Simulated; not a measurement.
# TiO, r2SCAN: a self-consistent calculation at fixed positions

Program: an electronic-structure code (development build), plane waves with its own PAW datasets. The cell is a known structure type with other elements put in, at an estimated volume. It was generated, and needn't be a real material.

## Input

Lengths are in Å, energies in eV and positions fractional. Keys for the starting density, mixing and convergence are left out.

```yaml
crystal:
  lattice:
    - [0.0, 2.29272757, 2.29272757]
    - [2.29272757, 0.0, 2.29272757]
    - [2.29272757, 2.29272757, 0.0]
  atoms:
    - { symbol: Ti, position: [0.0, 0.0, 0.0], spin: 2.0 }
    - { symbol: O, position: [0.5, 0.5, 0.5] }
kpoints:
  mp_grid: { grid: [7, 7, 7], shift: [0.0, 0.0, 0.0] }
magnetization:
  spin_polarized: true
scf:
  occupations: { method: fermi_dirac, width: 0.0136 }
hamiltonian:
  pseudopotentials: { kind: paw }
  xc: r2scan
basis:
  ecutwfc: 500
```

## Result

- Free energy: -3074.7913 eV per cell, -1537.3956 eV per atom (its zero depends on the PAW datasets)
- Energy extrapolated to zero smearing: -3074.7910 eV per cell
- Valence electrons: 18
- k-points at the start of the run: 20
- Spin: collinear
- Total spin moment of the cell: about 1.6 μB

Electrons near each atom are the smooth valence density's integral over a sphere (radii in Å: Ti 1.40, O 0.95). The spheres may overlap, only waves up to 11 Å⁻¹ are summed, and the values aren't ionic charges. The spin moments are the program's own, from other spheres that don't overlap.

| Atom | Electrons | Spin moment, μB |
|---|---|---|
| Ti 1 | 10.82 | 1.12 |
| O 2 | 5.69 | 0.08 |

Long-wave Fourier components of the smooth valence density, as its integral over the cell times exp(-iG·r), in electrons:

| h k l | d, Å | Re | Im |
|---|---|---|---|
| 0 0 1 | 2.647 | 2.51 | 0.00 |
| 0 1 0 | 2.647 | 2.51 | 0.00 |
| 1 0 0 | 2.647 | 2.51 | 0.00 |
| 1 1 1 | 2.647 | 2.51 | 0.00 |
| 0 1 1 | 2.293 | 9.32 | 0.00 |
| 1 0 1 | 2.293 | 9.32 | 0.00 |
| 1 1 0 | 2.293 | 9.32 | 0.00 |
| 0 1 -1 | 1.621 | 5.64 | 0.00 |
| 1 0 -1 | 1.621 | 5.64 | 0.00 |
| 1 1 2 | 1.621 | 5.64 | 0.00 |
| 1 2 1 | 1.621 | 5.64 | 0.00 |
| 1 -1 0 | 1.621 | 5.64 | 0.00 |
| 2 1 1 | 1.621 | 5.64 | 0.00 |
| 0 1 2 | 1.383 | 1.05 | 0.00 |

This state isn't known to be the ground state.
